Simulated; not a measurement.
# Sr3Pb3, a composed functional: a self-consistent calculation at fixed positions

Program: an electronic-structure code (development build), plane waves with its own PAW datasets. The cell is a slab in vacuum. It was generated, and needn't be a real material.

## Input

Lengths are in Å, energies in eV and positions fractional. Keys for the starting density, mixing and convergence are left out.

```yaml
crystal:
  lattice:
    - [5.592555, 0.0, 0.0]
    - [2.79823, -5.111825, 0.0]
    - [0.0, 0.0, 23.0740897]
  atoms:
    - { symbol: Sr, position: [0.932907, 0.914706, 0.36837856] }
    - { symbol: Sr, position: [0.551338, 0.547711, 0.47380581] }
    - { symbol: Sr, position: [0.271984, 0.257711, 0.59012315] }
    - { symbol: Pb, position: [0.239057, 0.268811, 0.42966933] }
    - { symbol: Pb, position: [0.884714, 0.928228, 0.54332253] }
    - { symbol: Pb, position: [0.568617, 0.601743, 0.63162144] }
kpoints:
  mp_grid: { grid: [4, 4, 1], shift: [0.0, 0.5, 0.0] }
magnetization:
  spin_polarized: false
scf:
  occupations: { method: fermi_dirac, width: 0.0528 }
  lower_state_search: "off"
hamiltonian:
  pseudopotentials: { kind: paw }
  xc: { exchange: pbe, correlation: lda }
efield:
  axis: 3
  dipole_correction: true
basis:
  ecutwfc: 420
```

## Result

- Free energy: -46773.7855 eV per cell, -7795.6309 eV per atom (its zero depends on the PAW datasets)
- Energy extrapolated to zero smearing: -46773.7832 eV per cell
- Valence electrons: 72
- k-points at the start of the run: 8
- Spin: not polarised

Electrons near each atom are the smooth valence density's integral over a sphere (radii in Å: Sr 1.40, Pb 1.40). The spheres may overlap, only waves up to 11 Å⁻¹ are summed, and the values aren't ionic charges.

| Atom | Electrons |
|---|---|
| Sr 1 | 7.96 |
| Sr 2 | 8.05 |
| Sr 3 | 8.03 |
| Pb 4 | 12.14 |
| Pb 5 | 12.03 |
| Pb 6 | 12.02 |

Long-wave Fourier components of the smooth valence density, as its integral over the cell times exp(-iG·r), in electrons:

| h k l | d, Å | Re | Im |
|---|---|---|---|
| 0 0 1 | 23.074 | -59.8 | 4.45 |
| 0 0 2 | 11.537 | 30.8 | -5.94 |
| 0 0 3 | 7.691 | -1.53 | 3.64 |
| 0 0 4 | 5.769 | -14.8 | 0.68 |
| 0 1 0 | 5.112 | -1.42 | -1.14 |
| 0 1 1 | 4.991 | -3.64 | -4.27 |
| 0 1 -1 | 4.991 | 4.76 | 9.10 |
| 1 1 0 | 4.907 | 1.27 | 3.93 |
| 1 0 0 | 4.906 | -2.32 | -1.10 |
| 1 1 1 | 4.800 | 6.99 | -2.36 |
| 1 1 -1 | 4.800 | -7.43 | -6.80 |
| 1 0 1 | 4.798 | -2.64 | -7.70 |
| 1 0 -1 | 4.798 | 5.15 | 10.9 |
| 0 1 2 | 4.674 | 8.13 | 1.94 |

This state isn't known to be the ground state.
